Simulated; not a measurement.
# Cs2Cr2Cl6, r2SCAN +U: a self-consistent calculation at fixed positions

Program: an electronic-structure code (development build), plane waves with its own PAW datasets. The cell is a slab in vacuum. It was generated, and needn't be a real material.

## Input

Lengths are in Å, energies in eV and positions fractional. Keys for the starting density, mixing and convergence are left out.

```yaml
crystal:
  lattice:
    - [7.399169, 0.0, 0.0]
    - [3.677504, -6.394063, 0.0]
    - [0.0, 0.0, 22.03649592]
  atoms:
    - { symbol: Cs, position: [0.321569, 0.310414, 0.38572376], spin: 0.6 }
    - { symbol: Cs, position: [0.659417, 0.665847, 0.54382009], spin: 0.6 }
    - { symbol: Cr, position: [0.008026, 0.009753, 0.47847872], spin: 2.39 }
    - { symbol: Cr, position: [0.958783, 0.035468, 0.61427624], spin: -2.39 }
    - { symbol: Cl, position: [0.691666, 0.153714, 0.53778062], spin: 0.6 }
    - { symbol: Cl, position: [0.863202, 0.249846, 0.41623103], spin: 0.6 }
    - { symbol: Cl, position: [0.181419, 0.099821, 0.52047263], spin: 0.6 }
    - { symbol: Cl, position: [0.286698, 0.896382, 0.40011584], spin: 0.6 }
    - { symbol: Cl, position: [0.119489, 0.689522, 0.53867989], spin: 0.6 }
    - { symbol: Cl, position: [0.835818, 0.878264, 0.41397987], spin: 0.6 }
kpoints:
  mp_grid: { grid: [3, 3, 1], shift: [0.0, 0.0, 0.0] }
magnetization:
  spin_polarized: true
scf:
  occupations: { method: fermi_dirac }
  lower_state_search: "off"
hamiltonian:
  pseudopotentials: { kind: paw }
  xc: r2scan
  hubbard:
    projectors: all-electron-ortho-atomic
    sites: [{ species: Cr, l: d, u_eff: 2.51 }]
efield:
  axis: 3
  dipole_correction: true
basis:
  ecutwfc: 500
```

## Result

- Free energy: -24648.8732 eV per cell, -2464.8873 eV per atom (its zero depends on the PAW datasets)
- Valence electrons: 88
- Spin: collinear
- Total spin moment of the cell: about -2.0 μB

Electrons near each atom are the smooth valence density's integral over a sphere (radii in Å: Cs 1.40, Cr 1.40, Cl 1.28). The spheres may overlap, only waves up to 11 Å⁻¹ are summed, and the values aren't ionic charges. The spin moments are the program's own, from other spheres that don't overlap.

| Atom | Electrons | Spin moment, μB |
|---|---|---|
| Cs 1 | 6.67 | 0.00 |
| Cs 2 | 6.67 | 0.00 |
| Cr 3 | 14.01 | 2.38 |
| Cr 4 | 12.88 | -4.00 |
| Cl 5 | 6.27 | 0.02 |
| Cl 6 | 6.39 | 0.00 |
| Cl 7 | 6.53 | 0.03 |
| Cl 8 | 6.22 | -0.05 |
| Cl 9 | 6.24 | 0.00 |
| Cl 10 | 6.24 | -0.02 |

Long-wave Fourier components of the smooth valence density, as its integral over the cell times exp(-iG·r), in electrons:

| h k l | d, Å | Re | Im |
|---|---|---|---|
| 0 0 1 | 22.037 | -77.2 | -3.23 |
| 0 0 2 | 11.018 | 49.9 | 4.49 |
| 0 0 3 | 7.346 | -18.7 | -3.07 |
| 1 0 0 | 6.414 | 28.6 | 2.19 |
| 1 1 0 | 6.395 | 27.5 | -0.72 |
| 0 1 0 | 6.394 | 34.1 | -4.89 |
| 1 0 1 | 6.158 | -31.0 | 2.81 |
| 1 0 -1 | 6.158 | -19.7 | -7.57 |
| 1 1 1 | 6.141 | -24.1 | 7.98 |
| 1 1 -1 | 6.141 | -24.5 | -5.37 |
| 0 1 1 | 6.141 | -32.0 | 6.07 |
| 0 1 -1 | 6.141 | -27.7 | 0.71 |
| 1 0 2 | 5.543 | 25.0 | -3.79 |
| 1 0 -2 | 5.543 | 9.18 | 8.78 |

This state isn't known to be the ground state.
